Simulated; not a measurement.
# P2Ba2Zn2, a composed functional: a self-consistent calculation at fixed positions

Program: an electronic-structure code (development build), plane waves with its own PAW datasets. The cell is a known structure type with other elements put in, then strained and with its atoms displaced. It was generated, and needn't be a real material.

## Input

Lengths are in Å, energies in eV and positions fractional. Keys for the starting density, mixing and convergence are left out.

```yaml
crystal:
  lattice:
    - [2.203981, 3.951991, 0.027445]
    - [-2.402577, 4.066651, -0.000287]
    - [0.058091, 0.032845, 9.550279]
  atoms:
    - { symbol: P, position: [0.337655, 0.302479, 0.299342] }
    - { symbol: P, position: [0.708106, 0.638883, 0.764653] }
    - { symbol: Ba, position: [0.028238, 0.922158, 0.99106] }
    - { symbol: Ba, position: [0.059193, 0.018383, 0.51835] }
    - { symbol: Zn, position: [0.338103, 0.357657, 0.739863] }
    - { symbol: Zn, position: [0.74843, 0.636236, 0.235522] }
kpoints:
  mp_grid: { grid: [5, 5, 2], shift: [0.0, 0.0, 0.0] }
magnetization:
  spin_polarized: false
scf:
  occupations: { method: fermi_dirac, width: 0.0323 }
  lower_state_search: "off"
hamiltonian:
  pseudopotentials: { kind: paw }
  xc:
    exchange: { pbe: { weight: 1.0, kappa: 1.022, mu: 0.2183 } }
    correlation: pbe
basis:
  ecutwfc: 420
```

## Result

- Free energy: -20062.9197 eV per cell, -3343.8199 eV per atom (its zero depends on the PAW datasets)
- Energy extrapolated to zero smearing: -20062.9081 eV per cell
- Valence electrons: 54
- k-points at the start of the run: 26
- Spin: not polarised

Electrons near each atom are the smooth valence density's integral over a sphere (radii in Å: P 1.39, Ba 1.40, Zn 1.40). The spheres may overlap, only waves up to 11 Å⁻¹ are summed, and the values aren't ionic charges.

| Atom | Electrons |
|---|---|
| P 1 | 4.28 |
| P 2 | 4.33 |
| Ba 3 | 7.37 |
| Ba 4 | 7.37 |
| Zn 5 | 11.14 |
| Zn 6 | 11.08 |

Long-wave Fourier components of the smooth valence density, as its integral over the cell times exp(-iG·r), in electrons:

| h k l | d, Å | Re | Im |
|---|---|---|---|
| 0 0 1 | 9.550 | -0.64 | 1.71 |
| 0 0 2 | 4.775 | -14.3 | -1.28 |
| 0 1 0 | 4.079 | -5.37 | 1.12 |
| 1 1 0 | 4.005 | -4.46 | 1.65 |
| 1 0 0 | 3.908 | 2.34 | -0.95 |
| 0 1 -1 | 3.761 | -10.4 | 4.82 |
| 0 1 1 | 3.741 | 9.19 | 5.15 |
| 1 1 1 | 3.703 | -10.4 | 6.31 |
| 1 1 -1 | 3.684 | 10.9 | -3.05 |
| 1 0 1 | 3.634 | 13.6 | -0.20 |
| 1 0 -1 | 3.599 | -11.8 | 6.55 |
| 0 0 3 | 3.183 | 0.45 | 0.98 |
| 0 1 -2 | 3.112 | 18.4 | 0.93 |
| 0 1 2 | 3.090 | 20.0 | 2.29 |

This state isn't known to be the ground state.
